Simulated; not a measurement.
# FeO2Ir, CAM-B3LYP: a self-consistent calculation at fixed positions

Program: an electronic-structure code (development build), plane waves with its own PAW datasets. The cell is a known structure type with other elements put in, then strained and with its atoms displaced. It was generated, and needn't be a real material.

## Input

Lengths are in Å, energies in eV and positions fractional. Keys for the starting density, mixing and convergence are left out.

```yaml
crystal:
  lattice:
    - [1.555343, 2.648268, -0.010365]
    - [-1.487928, 2.609346, 0.019173]
    - [-1.566099, 0.866394, 5.934878]
  atoms:
    - { symbol: Fe, position: [0.46525, 0.958754, 0.532993], spin: -4.0 }
    - { symbol: O, position: [0.098057, 0.810851, 0.351424] }
    - { symbol: O, position: [0.870408, 0.282348, 0.687197] }
    - { symbol: Ir, position: [0.007031, 0.04181, 0.014363], spin: 1.0 }
kpoints:
  mp_grid: { grid: [7, 7, 3], shift: [0, 0, 0] }
magnetization:
  spin_polarized: true
scf:
  occupations: { method: fermi_dirac, width: 0.1315 }
hamiltonian:
  pseudopotentials: { kind: paw }
  xc: cam_b3lyp
basis:
  ecutwfc: 420
```

## Result

- Free energy: -17587.7309 eV per cell, -4396.9327 eV per atom (its zero depends on the PAW datasets)
- Energy extrapolated to zero smearing: -17587.7297 eV per cell
- Valence electrons: 45
- k-points at the start of the run: 74
- Spin: collinear
- Total spin moment of the cell: about -4.2 μB

Electrons near each atom are the smooth valence density's integral over a sphere (radii in Å: Fe 1.40, O 0.95, Ir 1.40). The spheres may overlap, only waves up to 11 Å⁻¹ are summed, and the values aren't ionic charges. The spin moments are the program's own, from other spheres that don't overlap.

| Atom | Electrons | Spin moment, μB |
|---|---|---|
| Fe 1 | 16.22 | -3.71 |
| O 2 | 5.81 | -0.27 |
| O 3 | 5.93 | -0.25 |
| Ir 4 | 15.95 | 0.40 |

Long-wave Fourier components of the smooth valence density, as its integral over the cell times exp(-iG·r), in electrons:

| h k l | d, Å | Re | Im |
|---|---|---|---|
| 0 0 1 | 5.918 | -4.82 | 2.24 |
| 0 0 2 | 2.959 | 15.5 | -5.12 |
| 1 0 0 | 2.627 | 4.63 | -1.99 |
| 1 1 0 | 2.598 | 4.57 | -8.37 |
| 0 1 1 | 2.583 | 3.61 | -6.05 |
| 1 0 -1 | 2.561 | 19.0 | 4.89 |
| 1 1 1 | 2.522 | 18.9 | -1.03 |
| 0 1 0 | 2.487 | 17.8 | 0.29 |
| 1 0 1 | 2.268 | 9.56 | -0.68 |
| 0 1 2 | 2.264 | 9.95 | -1.11 |
| 1 1 -1 | 2.258 | 7.12 | 4.90 |
| 1 0 -2 | 2.146 | -6.81 | -6.54 |
| 1 1 2 | 2.116 | -8.89 | -0.84 |
| 0 1 -1 | 2.082 | -7.46 | -3.95 |

This state isn't known to be the ground state. A hybrid can settle in a wrong state on a partly filled d or f shell, so these values are doubtful.
